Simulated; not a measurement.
# GaF3Pb, PBE: a self-consistent calculation at fixed positions

Program: an electronic-structure code (development build), plane waves with its own PAW datasets. The cell is a known structure type with other elements put in, at an estimated volume. It was generated, and needn't be a real material.

## Input

Lengths are in Å, energies in eV and positions fractional. Keys for the starting density, mixing and convergence are left out.

```yaml
crystal:
  lattice:
    - [4.29857, 0.0, 0.0]
    - [0.0, 4.29857, 0.0]
    - [0.0, 0.0, 4.29857]
  atoms:
    - { symbol: Ga, position: [0.5, 0.5, 0.5] }
    - { symbol: F, position: [0.5, 0.0, 0.0] }
    - { symbol: F, position: [0.0, 0.5, 0.0] }
    - { symbol: F, position: [0.0, 0.0, 0.5] }
    - { symbol: Pb, position: [0.0, 0.0, 0.0] }
kpoints:
  mp_grid: { grid: [4, 4, 4], shift: [0.0, 0.0, 0.0] }
magnetization:
  spin_polarized: false
scf:
  occupations: { method: gaussian, width: 0.1929 }
  lower_state_search: "off"
hamiltonian:
  pseudopotentials: { kind: paw }
  xc: pbe
basis:
  ecutwfc: 420
```

## Result

- Free energy: -18113.1046 eV per cell, -3622.6209 eV per atom (its zero depends on the PAW datasets)
- Energy extrapolated to zero smearing: -18113.0962 eV per cell
- Valence electrons: 48
- k-points at the start of the run: 10
- Spin: not polarised

Electrons near each atom are the smooth valence density's integral over a sphere (radii in Å: Ga 1.40, F 0.96, Pb 1.40). The spheres may overlap, only waves up to 11 Å⁻¹ are summed, and the values aren't ionic charges.

| Atom | Electrons |
|---|---|
| Ga 1 | 11.43 |
| F 2 | 6.75 |
| F 3 | 6.75 |
| F 4 | 6.75 |
| Pb 5 | 12.42 |

Long-wave Fourier components of the smooth valence density, as its integral over the cell times exp(-iG·r), in electrons:

| h k l | d, Å | Re | Im |
|---|---|---|---|
| 0 0 1 | 4.299 | 5.73 | 0.00 |
| 0 1 0 | 4.299 | 5.73 | 0.00 |
| 1 0 0 | 4.299 | 5.73 | 0.00 |
| 0 1 1 | 3.039 | 11.1 | 0.00 |
| 0 1 -1 | 3.039 | 11.1 | 0.00 |
| 1 0 1 | 3.039 | 11.1 | 0.00 |
| 1 0 -1 | 3.039 | 11.1 | 0.00 |
| 1 1 0 | 3.039 | 11.1 | 0.00 |
| 1 -1 0 | 3.039 | 11.1 | 0.00 |
| 1 1 1 | 2.482 | -16.7 | 0.00 |
| 1 1 -1 | 2.482 | -16.7 | 0.00 |
| 1 -1 1 | 2.482 | -16.7 | 0.00 |
| 1 -1 -1 | 2.482 | -16.7 | 0.00 |
| 0 0 2 | 2.149 | 25.2 | 0.00 |

This state isn't known to be the ground state.
